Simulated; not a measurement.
# F12Hg2Ag, r2SCAN: a self-consistent calculation at fixed positions

Program: an electronic-structure code (development build), plane waves with its own PAW datasets. The cell is a known structure type with other elements put in, then strained and with its atoms displaced. It was generated, and needn't be a real material.

## Input

Lengths are in Å, energies in eV and positions fractional. Keys for the starting density, mixing and convergence are left out.

```yaml
crystal:
  lattice:
    - [5.131567, -0.129557, 0.047876]
    - [2.186168, 4.967407, -0.046047]
    - [0.186363, 2.157517, 8.975893]
  atoms:
    - { symbol: F, position: [0.349021, 0.206818, 0.229966] }
    - { symbol: F, position: [0.672706, 0.751922, 0.788919] }
    - { symbol: F, position: [0.127396, 0.784448, 0.279729] }
    - { symbol: F, position: [0.888598, 0.22448, 0.710114] }
    - { symbol: F, position: [0.655239, 0.770261, 0.136742] }
    - { symbol: F, position: [0.307856, 0.262482, 0.860761] }
    - { symbol: F, position: [0.754908, 0.220022, 0.377443] }
    - { symbol: F, position: [0.257158, 0.765135, 0.617274] }
    - { symbol: Hg, position: [0.724549, 0.003906, 0.223042] }
    - { symbol: Hg, position: [0.28202, 0.97705, 0.784953] }
    - { symbol: F, position: [0.688118, 0.786034, 0.424421] }
    - { symbol: F, position: [0.318824, 0.224616, 0.560872] }
    - { symbol: F, position: [0.806822, 0.280445, 0.054348] }
    - { symbol: F, position: [0.198152, 0.740462, 0.964771] }
    - { symbol: Ag, position: [0.526652, 0.483699, 0.50427] }
kpoints:
  mp_grid: { grid: [4, 4, 2], shift: [0.0, 0.0, 0.5] }
magnetization:
  spin_polarized: false
scf:
  occupations: { method: fermi_dirac }
  lower_state_search: "off"
hamiltonian:
  pseudopotentials: { kind: paw }
  xc: r2scan
basis:
  ecutwfc: 500
```

## Result

- Free energy: -44952.6395 eV per cell, -2996.8426 eV per atom (its zero depends on the PAW datasets)
- Energy extrapolated to zero smearing: -44952.5100 eV per cell
- Valence electrons: 143
- k-points at the start of the run: 16
- Spin: not polarised

Electrons near each atom are the smooth valence density's integral over a sphere (radii in Å: F 0.96, Hg 1.40, Ag 1.40). The spheres may overlap, only waves up to 11 Å⁻¹ are summed, and the values aren't ionic charges.

| Atom | Electrons |
|---|---|
| F 1 | 6.69 |
| F 2 | 6.63 |
| F 3 | 6.64 |
| F 4 | 6.63 |
| F 5 | 6.75 |
| F 6 | 6.65 |
| F 7 | 6.68 |
| F 8 | 6.64 |
| Hg 9 | 19.49 |
| Hg 10 | 19.01 |
| F 11 | 6.68 |
| F 12 | 6.63 |
| F 13 | 6.55 |
| F 14 | 6.58 |
| Ag 15 | 17.91 |

Long-wave Fourier components of the smooth valence density, as its integral over the cell times exp(-iG·r), in electrons:

| h k l | d, Å | Re | Im |
|---|---|---|---|
| 0 0 1 | 9.002 | -11.5 | -1.36 |
| 0 1 0 | 4.897 | 23.4 | 0.51 |
| 0 1 1 | 4.768 | 16.5 | -0.38 |
| 1 0 0 | 4.740 | -25.0 | 1.97 |
| 0 0 2 | 4.501 | -18.7 | 0.77 |
| 1 1 0 | 4.337 | 10.8 | -2.87 |
| 1 0 -1 | 4.309 | -19.9 | -3.60 |
| 1 1 1 | 4.136 | 21.4 | -0.31 |
| 1 0 1 | 4.088 | 49.8 | -2.40 |
| 0 1 -1 | 3.950 | 14.9 | 7.26 |
| 0 1 2 | 3.754 | -45.2 | -0.35 |
| 1 1 -1 | 3.712 | -46.8 | -2.44 |
| 1 0 -2 | 3.373 | -15.7 | 0.52 |
| 1 1 2 | 3.363 | 21.9 | -3.68 |

This state isn't known to be the ground state.
